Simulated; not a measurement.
# VF3, PBE +U: a self-consistent calculation at fixed positions

Program: an electronic-structure code (development build), plane waves with its own PAW datasets. The cell is a known structure type with other elements put in, at an estimated volume. It was generated, and needn't be a real material.

## Input

Lengths are in Å, energies in eV and positions fractional. Keys for the starting density, mixing and convergence are left out.

```yaml
crystal:
  lattice:
    - [3.85991705, 0.0, 0.0]
    - [0.0, 3.85991705, 0.0]
    - [0.0, 0.0, 3.85991705]
  atoms:
    - { symbol: V, position: [0.0, 0.0, 0.0], spin: 2.0 }
    - { symbol: F, position: [0.5, 0.0, 0.0] }
    - { symbol: F, position: [0.0, 0.5, 0.0] }
    - { symbol: F, position: [0.0, 0.0, 0.5] }
kpoints:
  mp_grid: { grid: [5, 5, 5], shift: [0.0, 0.0, 0.0] }
magnetization:
  spin_polarized: true
scf:
  occupations: { method: fermi_dirac }
hamiltonian:
  pseudopotentials: { kind: paw }
  xc: pbe
  hubbard:
    projectors: all-electron-ortho-atomic
    sites: [{ species: V, l: d, u_eff: 4.71 }]
basis:
  ecutwfc: 420
```

## Result

- Free energy: -5338.2086 eV per cell, -1334.5522 eV per atom (its zero depends on the PAW datasets)
- Energy extrapolated to zero smearing: -5338.2086 eV per cell
- Valence electrons: 34
- k-points at the start of the run: 63 (the crystal's symmetry wasn't imposed)
- Spin: collinear
- Total spin moment of the cell: about 2.0 μB

Electrons near each atom are the smooth valence density's integral over a sphere (radii in Å: V 1.40, F 0.96). The spheres may overlap, only waves up to 11 Å⁻¹ are summed, and the values aren't ionic charges. The spin moments are the program's own, from other spheres that don't overlap.

| Atom | Electrons | Spin moment, μB |
|---|---|---|
| V 1 | 12.84 | 1.53 |
| F 2 | 6.79 | 0.01 |
| F 3 | 6.79 | 0.01 |
| F 4 | 6.79 | 0.01 |

Eigenvalues of the Hubbard occupation matrices (spin up; spin down):

- V 1 3d: 0.10 0.18 0.18 0.99 0.99; 0.06 0.06 0.08 0.16 0.16

Long-wave Fourier components of the smooth valence density, as the integral over the cell of the density times exp(-iG·r), in electrons:

| h k l | d, Å | Re | Im |
|---|---|---|---|
| 0 0 1 | 3.860 | 15.4 | 0.00 |
| 0 1 0 | 3.860 | 15.4 | 0.00 |
| 1 0 0 | 3.860 | 15.4 | 0.00 |
| 0 1 1 | 2.729 | 2.44 | 0.00 |
| 0 1 -1 | 2.729 | 2.33 | 0.00 |
| 1 0 1 | 2.729 | 2.44 | 0.00 |
| 1 0 -1 | 2.729 | 2.33 | 0.00 |
| 1 1 0 | 2.729 | 2.44 | 0.00 |
| 1 -1 0 | 2.729 | 2.33 | 0.00 |
| 1 1 1 | 2.228 | -6.88 | 0.00 |
| 1 1 -1 | 2.228 | -6.96 | 0.00 |
| 1 -1 1 | 2.228 | -6.96 | 0.00 |
| 1 -1 -1 | 2.228 | -6.96 | 0.00 |
| 0 0 2 | 1.930 | 17.1 | 0.00 |

This state isn't known to be the ground state.
